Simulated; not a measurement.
# Ga4Ag4Sm2, PBE +U: a self-consistent calculation at fixed positions

Program: an electronic-structure code (development build), plane waves with its own PAW datasets. The cell is a known structure type with other elements put in, at an estimated volume. It was generated, and needn't be a real material.

## Input

Lengths are in Å, energies in eV and positions fractional. Keys for the starting density, mixing and convergence are left out.

```yaml
crystal:
  lattice:
    - [4.188884, 4.188884, 0.0]
    - [-4.188884, 4.188884, 0.0]
    - [2.094442, 2.094442, -5.403367]
  atoms:
    - { symbol: Ga, position: [0.375, 0.0, 0.25] }
    - { symbol: Ga, position: [0.875, 0.5, 0.25] }
    - { symbol: Ga, position: [0.125, 0.5, 0.75] }
    - { symbol: Ga, position: [0.625, 0.0, 0.75] }
    - { symbol: Ag, position: [0.0, 0.75, 0.5] }
    - { symbol: Ag, position: [0.5, 0.25, 0.5] }
    - { symbol: Ag, position: [0.0, 0.25, 0.5] }
    - { symbol: Ag, position: [0.5, 0.75, 0.5] }
    - { symbol: Sm, position: [0.0, 0.0, 0.0], spin: 5.0 }
    - { symbol: Sm, position: [0.5, 0.5, 0.0], spin: -5.0 }
kpoints:
  mp_grid: { grid: [4, 3, 4], shift: [0.0, 0.0, 0.0] }
magnetization:
  spin_polarized: true
scf:
  occupations: { method: fermi_dirac, width: 0.0639 }
hamiltonian:
  pseudopotentials: { kind: paw }
  xc: pbe
  hubbard:
    sites: [{ species: Sm, l: f, u_eff: 6.57 }]
    projectors: all-electron-ortho-atomic
basis:
  ecutwfc: 420
```

## Result

- Free energy: -61984.1701 eV per cell, -6198.4170 eV per atom (its zero depends on the PAW datasets)
- Energy extrapolated to zero smearing: -61984.1340 eV per cell
- Valence electrons: 160
- k-points at the start of the run: 26 (the crystal's symmetry wasn't imposed)
- Spin: collinear
- Total spin moment of the cell: about 0.0 μB

Electrons near each atom are the smooth valence density's integral over a sphere (radii in Å: Ga 1.40, Ag 1.40, Sm 1.40). The spheres may overlap, only waves up to 11 Å⁻¹ are summed, and the values aren't ionic charges. The spin moments are the program's own, from other spheres that don't overlap.

| Atom | Electrons | Spin moment, μB |
|---|---|---|
| Ga 1 | 12.33 | 0.00 |
| Ga 2 | 12.33 | 0.00 |
| Ga 3 | 12.33 | 0.00 |
| Ga 4 | 12.33 | 0.00 |
| Ag 5 | 18.39 | 0.00 |
| Ag 6 | 18.39 | 0.00 |
| Ag 7 | 18.39 | 0.00 |
| Ag 8 | 18.39 | 0.00 |
| Sm 9 | 13.81 | 5.90 |
| Sm 10 | 13.81 | -5.90 |

Long-wave Fourier components of the smooth valence density, as its integral over the cell times exp(-iG·r), in electrons:

| h k l | d, Å | Re | Im |
|---|---|---|---|
| 0 0 1 | 5.403 | -40.4 | 0.00 |
| 1 1 0 | 3.906 | -7.38 | 0.00 |
| 1 1 1 | 3.906 | -7.38 | 0.00 |
| 1 -1 0 | 3.906 | -7.38 | 0.00 |
| 1 -1 1 | 3.906 | -7.38 | 0.00 |
| 0 2 0 | 2.962 | 3.54 | 0.00 |
| 2 0 1 | 2.962 | 3.51 | 0.00 |
| 1 1 2 | 2.731 | 40.4 | 0.00 |
| 1 1 -1 | 2.731 | 40.4 | 0.00 |
| 1 -1 2 | 2.731 | 40.4 | 0.00 |
| 1 -1 -1 | 2.731 | 40.4 | 0.00 |
| 0 0 2 | 2.702 | 27.8 | 0.00 |
| 0 2 1 | 2.597 | 60.0 | 0.00 |
| 0 2 -1 | 2.597 | 60.0 | 0.00 |

This state isn't known to be the ground state. An open f shell has many self-consistent states, and a run often ends in a higher one.
